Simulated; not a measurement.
# H8Cl2N4Zn, a composed functional: a self-consistent calculation at fixed positions

Program: an electronic-structure code (development build), plane waves with its own PAW datasets. The cell matches entry 2310379 of the Crystallography Open Database, at 1.034 times its volume per atom.

## Input

Lengths are in Å, energies in eV and positions fractional. Keys for the starting density, mixing and convergence are left out.

```yaml
crystal:
  lattice:
    - [4.545805, 4.004758, 0.0]
    - [4.545805, -4.004758, 0.0]
    - [1.118278, 0.0, -4.024196]
  atoms:
    - { symbol: H, position: [0.325, 0.999, 0.464] }
    - { symbol: H, position: [0.001, 0.675, 0.536] }
    - { symbol: H, position: [0.675, 0.001, 0.536] }
    - { symbol: H, position: [0.999, 0.325, 0.464] }
    - { symbol: Cl, position: [0.2868, 0.2868, 0.0] }
    - { symbol: Cl, position: [0.7132, 0.7132, 0.0] }
    - { symbol: "N", position: [0.239, 0.855, 0.619] }
    - { symbol: "N", position: [0.145, 0.761, 0.381] }
    - { symbol: "N", position: [0.761, 0.145, 0.381] }
    - { symbol: "N", position: [0.855, 0.239, 0.619] }
    - { symbol: H, position: [0.384, 0.734, 0.67] }
    - { symbol: H, position: [0.266, 0.616, 0.33] }
    - { symbol: H, position: [0.616, 0.266, 0.33] }
    - { symbol: H, position: [0.734, 0.384, 0.67] }
    - { symbol: Zn, position: [0.0, 0.0, 0.0] }
kpoints:
  mp_grid: { grid: [3, 3, 5], shift: [0.0, 0.0, 0.0] }
magnetization:
  spin_polarized: false
scf:
  occupations: { method: tetrahedron }
  lower_state_search: "off"
hamiltonian:
  pseudopotentials: { kind: paw }
  xc: { exchange: { slater: 0.15, pbe: 0.85 }, correlation: lyp }
basis:
  ecutwfc: 420
```

## Result

- Free energy: -7106.4870 eV per cell, -473.7658 eV per atom (its zero depends on the PAW datasets)
- Valence electrons: 54
- k-points at the start of the run: 16
- Spin: not polarised

Electrons near each atom are the smooth valence density's integral over a sphere (radii in Å: H 0.66, Cl 1.28, N 1.02, Zn 1.40). The spheres may overlap, only waves up to 11 Å⁻¹ are summed, and the values aren't ionic charges.

| Atom | Electrons |
|---|---|
| H 1 | 0.83 |
| H 2 | 0.83 |
| H 3 | 0.83 |
| H 4 | 0.83 |
| Cl 5 | 6.20 |
| Cl 6 | 6.20 |
| N 7 | 5.31 |
| N 8 | 5.31 |
| N 9 | 5.31 |
| N 10 | 5.31 |
| H 11 | 0.83 |
| H 12 | 0.83 |
| H 13 | 0.83 |
| H 14 | 0.83 |
| Zn 15 | 11.29 |

Long-wave Fourier components of the smooth valence density, as its integral over the cell times exp(-iG·r), in electrons:

| h k l | d, Å | Re | Im |
|---|---|---|---|
| 0 1 0 | 5.911 | 13.6 | 0.00 |
| 1 0 0 | 5.911 | 13.6 | 0.00 |
| 1 1 0 | 4.380 | 15.2 | 0.00 |
| 0 0 1 | 4.024 | 3.84 | 0.00 |
| 1 -1 0 | 4.005 | 4.39 | 0.00 |
| 0 1 1 | 3.647 | 3.72 | 0.00 |
| 1 0 1 | 3.647 | 3.72 | 0.00 |
| 1 1 1 | 3.461 | -0.55 | 0.00 |
| 0 1 -1 | 3.078 | 2.84 | 0.00 |
| 1 0 -1 | 3.078 | 2.84 | 0.00 |
| 0 2 0 | 2.955 | -6.62 | 0.00 |
| 2 0 0 | 2.955 | -6.62 | 0.00 |
| 1 -1 1 | 2.839 | 23.1 | 0.00 |
| 1 -1 -1 | 2.839 | 23.1 | 0.00 |

This state isn't known to be the ground state.
